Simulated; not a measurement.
# Al2Y, HSE06: a self-consistent calculation at fixed positions

Program: an electronic-structure code (development build), plane waves with its own PAW datasets. The cell is a known structure type with other elements put in, at an estimated volume. It was generated, and needn't be a real material.

## Input

Lengths are in Å, energies in eV and positions fractional. Keys for the starting density, mixing and convergence are left out.

```yaml
crystal:
  lattice:
    - [4.373152, 0.0, 0.0]
    - [-2.186576, 3.787261, 0.0]
    - [0.0, 0.0, 4.147916]
  atoms:
    - { symbol: Al, position: [0.3333, 0.6667, 0.5] }
    - { symbol: Al, position: [0.6666, 0.3333, 0.5] }
    - { symbol: "Y", position: [0.0, 0.0, 0.0] }
kpoints:
  mp_grid: { grid: [3, 3, 3], shift: [0, 0, 0] }
magnetization:
  spin_polarized: false
scf:
  occupations: { method: fermi_dirac, width: 0.0452 }
hamiltonian:
  pseudopotentials: { kind: paw }
  xc: hse06
basis:
  ecutwfc: 420
```

## Result

The hybrid ran on the mesh above. Its free energy and density were then corrected to a 5×5×4 mesh, by adding the change that a PBE run showed between the two meshes.

- Free energy: -4928.3021 eV per cell, -1642.7674 eV per atom (its zero depends on the PAW datasets)
- Valence electrons: 17
- k-points at the start of the run: 8
- Spin: not polarised

Electrons near each atom are the smooth valence density's integral over a sphere (radii in Å: Al 1.40, Y 1.40). The spheres may overlap, only waves up to 11 Å⁻¹ are summed, and the values aren't ionic charges.

| Atom | Electrons |
|---|---|
| Al 1 | 2.20 |
| Al 2 | 2.20 |
| Y 3 | 8.74 |

Long-wave Fourier components of the smooth valence density, as the integral over the cell of the density times exp(-iG·r), in electrons:

| h k l | d, Å | Re | Im |
|---|---|---|---|
| 0 0 1 | 4.148 | 4.48 | 0.00 |
| 0 1 0 | 3.787 | 5.42 | 0.00 |
| 1 0 0 | 3.787 | 5.42 | 0.00 |
| 1 -1 0 | 3.787 | 5.42 | 0.00 |
| 0 1 1 | 2.797 | 5.07 | 0.00 |
| 0 1 -1 | 2.797 | 5.07 | 0.00 |
| 1 0 1 | 2.797 | 5.07 | 0.00 |
| 1 0 -1 | 2.797 | 5.07 | 0.00 |
| 1 -1 1 | 2.797 | 5.07 | 0.00 |
| 1 -1 -1 | 2.797 | 5.07 | 0.00 |
| 1 1 0 | 2.187 | 3.14 | 0.00 |
| 1 -2 0 | 2.187 | 3.14 | 0.00 |
| 2 -1 0 | 2.187 | 3.14 | 0.00 |
| 0 0 2 | 2.074 | 3.02 | 0.00 |

This state isn't known to be the ground state.
